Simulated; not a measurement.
# Np4, a composed functional: a self-consistent calculation at fixed positions

Program: an electronic-structure code (development build), plane waves with its own PAW datasets. The cell matches entry 9008586 of the Crystallography Open Database, at 1.000 times its volume per atom.

## Input

Lengths are in Å, energies in eV and positions fractional. Keys for the starting density, mixing and convergence are left out.

```yaml
crystal:
  lattice:
    - [4.897, 0.0, 0.0]
    - [0.0, 4.897, 0.0]
    - [0.0, 0.0, 3.388]
  atoms:
    - { symbol: Np, position: [0.0, 0.0, 0.0] }
    - { symbol: Np, position: [0.5, 0.5, 0.0] }
    - { symbol: Np, position: [0.0, 0.5, 0.625] }
    - { symbol: Np, position: [0.5, 0.0, 0.375] }
kpoints:
  mp_grid: { grid: [2, 2, 3], shift: [0, 0, 0] }
magnetization:
  spin_polarized: false
scf:
  occupations: { method: fermi_dirac }
hamiltonian:
  pseudopotentials: { kind: paw }
  xc: { preset: r2scan0, exx: 0.166 }
basis:
  ecutwfc: 500
```

## Result

The hybrid ran on the mesh above. Its free energy and density were then corrected to a 4×4×5 mesh, by adding the change that an r2SCAN run showed between the two meshes.

- Free energy: -58265.3284 eV per cell, -14566.3321 eV per atom (its zero depends on the PAW datasets)
- Valence electrons: 60
- k-points at the start of the run: 6
- Spin: not polarised

Electrons near each atom are the smooth valence density's integral over a sphere (radii in Å: Np 1.40). The spheres may overlap, only waves up to 11 Å⁻¹ are summed, and the values aren't ionic charges.

| Atom | Electrons |
|---|---|
| Np 1 | 12.69 |
| Np 2 | 12.69 |
| Np 3 | 12.66 |
| Np 4 | 12.66 |

Long-wave Fourier components of the smooth valence density, as the integral over the cell of the density times exp(-iG·r), in electrons:

| h k l | d, Å | Re | Im |
|---|---|---|---|
| 0 0 1 | 3.388 | 4.70 | 0.00 |
| 0 1 1 | 2.786 | 0.00 | -8.20 |
| 0 1 -1 | 2.786 | 0.00 | 8.20 |
| 1 0 1 | 2.786 | 0.00 | 8.20 |
| 1 0 -1 | 2.786 | 0.00 | -8.20 |
| 0 2 0 | 2.449 | 17.6 | 0.00 |
| 2 0 0 | 2.449 | 17.6 | 0.00 |
| 1 1 1 | 2.422 | 14.6 | 0.00 |
| 1 1 -1 | 2.422 | 14.6 | 0.00 |
| 1 -1 1 | 2.422 | 14.6 | 0.00 |
| 1 -1 -1 | 2.422 | 14.6 | 0.00 |
| 0 2 1 | 1.984 | 1.54 | 0.00 |
| 0 2 -1 | 1.984 | 1.54 | 0.00 |
| 2 0 1 | 1.984 | 1.54 | 0.00 |

This state isn't known to be the ground state.
